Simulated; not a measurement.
# ZrRu3B2, PBE: a self-consistent calculation at fixed positions

Program: an electronic-structure code (development build), plane waves with its own PAW datasets. The cell is a known structure type with other elements put in, then strained and with its atoms displaced. It was generated, and needn't be a real material.

## Input

Lengths are in Å, energies in eV and positions fractional. Keys for the starting density, mixing and convergence are left out.

```yaml
crystal:
  lattice:
    - [2.529462, 4.44681, -0.020884]
    - [-2.576125, 4.473751, -0.018299]
    - [-0.001618, -0.014156, 3.127524]
  atoms:
    - { symbol: Zr, position: [0.036977, 0.969969, 0.991019] }
    - { symbol: Ru, position: [0.549999, 0.453022, 0.509813] }
    - { symbol: Ru, position: [0.552229, 0.976265, 0.443427] }
    - { symbol: Ru, position: [0.010921, 0.50509, 0.472544] }
    - { symbol: B, position: [0.333197, 0.353553, 0.010856] }
    - { symbol: B, position: [0.647966, 0.695745, 0.974898] }
kpoints:
  mp_grid: { grid: [4, 4, 6], shift: [0.0, 0.0, 0.0] }
magnetization:
  spin_polarized: false
scf:
  occupations: { method: fermi_dirac, width: 0.0144 }
  lower_state_search: "off"
hamiltonian:
  pseudopotentials: { kind: paw }
  xc: pbe
basis:
  ecutwfc: 420
```

## Result

- Free energy: -22133.0959 eV per cell, -3688.8493 eV per atom (its zero depends on the PAW datasets)
- Energy extrapolated to zero smearing: -22133.0946 eV per cell
- Valence electrons: 66
- k-points at the start of the run: 52
- Spin: not polarised

Electrons near each atom are the smooth valence density's integral over a sphere (radii in Å: Zr 1.40, Ru 1.40, B 1.15). The spheres may overlap, only waves up to 11 Å⁻¹ are summed, and the values aren't ionic charges.

| Atom | Electrons |
|---|---|
| Zr 1 | 10.08 |
| Ru 2 | 15.85 |
| Ru 3 | 16.00 |
| Ru 4 | 15.87 |
| B 5 | 3.34 |
| B 6 | 3.47 |

Long-wave Fourier components of the smooth valence density, as its integral over the cell times exp(-iG·r), in electrons:

| h k l | d, Å | Re | Im |
|---|---|---|---|
| 1 1 0 | 4.460 | -5.88 | 3.10 |
| 0 1 0 | 4.451 | -5.86 | 0.53 |
| 1 0 0 | 4.411 | -5.41 | 4.97 |
| 0 0 1 | 3.127 | -20.2 | -4.16 |
| 1 2 0 | 2.581 | -1.28 | -3.01 |
| 1 1 -1 | 2.571 | 10.3 | -7.14 |
| 0 1 -1 | 2.563 | 11.7 | 3.71 |
| 1 0 -1 | 2.558 | 9.93 | -6.64 |
| 2 1 0 | 2.558 | -2.04 | -1.24 |
| 0 1 1 | 2.555 | 12.3 | 0.34 |
| 1 -1 0 | 2.553 | -2.42 | -2.02 |
| 1 1 1 | 2.550 | 12.0 | 2.83 |
| 1 0 1 | 2.545 | 10.9 | -4.59 |
| 2 2 0 | 2.230 | 22.9 | -4.12 |

This state isn't known to be the ground state.
